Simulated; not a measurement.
# Te2C2As6, r2SCAN: a self-consistent calculation at fixed positions

Program: an electronic-structure code (development build), plane waves with its own PAW datasets. The cell is a known structure type with other elements put in, at an estimated volume. It was generated, and needn't be a real material.

## Input

Lengths are in Å, energies in eV and positions fractional. Keys for the starting density, mixing and convergence are left out.

```yaml
crystal:
  lattice:
    - [6.421546, 0.0, 0.0]
    - [-3.210773, 5.561223, 0.0]
    - [-3.210773, 1.853736, 6.839238]
  atoms:
    - { symbol: Te, position: [0.0, 0.0, 0.0] }
    - { symbol: Te, position: [0.5, 0.5, 0.5] }
    - { symbol: C, position: [0.25, 0.75, 0.75] }
    - { symbol: C, position: [0.75, 0.25, 0.25] }
    - { symbol: As, position: [0.9701, 0.4701, 0.75] }
    - { symbol: As, position: [0.5299, 0.75, 0.75] }
    - { symbol: As, position: [0.25, 0.0299, 0.75] }
    - { symbol: As, position: [0.0299, 0.5299, 0.25] }
    - { symbol: As, position: [0.4701, 0.25, 0.25] }
    - { symbol: As, position: [0.75, 0.9701, 0.25] }
kpoints:
  mp_grid: { grid: [4, 4, 3], shift: [0.0, 0.0, 0.5] }
magnetization:
  spin_polarized: false
scf:
  occupations: { method: fermi_dirac }
  lower_state_search: "off"
hamiltonian:
  pseudopotentials: { kind: paw }
  xc: r2scan
basis:
  ecutwfc: 500
```

## Result

- Free energy: -43671.4874 eV per cell, -4367.1487 eV per atom (its zero depends on the PAW datasets)
- Energy extrapolated to zero smearing: -43671.3960 eV per cell
- Valence electrons: 130
- k-points at the start of the run: 17
- Spin: not polarised

Electrons near each atom are the smooth valence density's integral over a sphere (radii in Å: Te 1.40, C 1.06, As 1.40). The spheres may overlap, only waves up to 11 Å⁻¹ are summed, and the values aren't ionic charges.

| Atom | Electrons |
|---|---|
| Te 1 | 13.94 |
| Te 2 | 13.94 |
| C 3 | 4.25 |
| C 4 | 4.25 |
| As 5 | 14.24 |
| As 6 | 14.24 |
| As 7 | 14.24 |
| As 8 | 14.24 |
| As 9 | 14.24 |
| As 10 | 14.24 |

Long-wave Fourier components of the smooth valence density, as its integral over the cell times exp(-iG·r), in electrons:

| h k l | d, Å | Re | Im |
|---|---|---|---|
| 0 1 1 | 4.889 | 2.93 | 0.00 |
| 1 0 -1 | 4.889 | 2.93 | 0.00 |
| 1 -1 0 | 4.889 | 2.93 | 0.00 |
| 0 1 -1 | 3.771 | 41.7 | 0.00 |
| 1 0 1 | 3.771 | 41.7 | 0.00 |
| 1 -1 -2 | 3.771 | 41.7 | 0.00 |
| 0 0 2 | 3.420 | -49.4 | 0.00 |
| 1 1 0 | 3.211 | -2.42 | 0.00 |
| 1 -2 -1 | 3.211 | -2.42 | 0.00 |
| 2 -1 -1 | 3.211 | -2.42 | 0.00 |
| 1 1 -1 | 2.906 | -45.8 | 0.00 |
| 1 1 1 | 2.906 | 45.8 | 0.00 |
| 1 -2 0 | 2.906 | 45.8 | 0.00 |
| 1 -2 -2 | 2.906 | -45.9 | 0.00 |

This state isn't known to be the ground state.
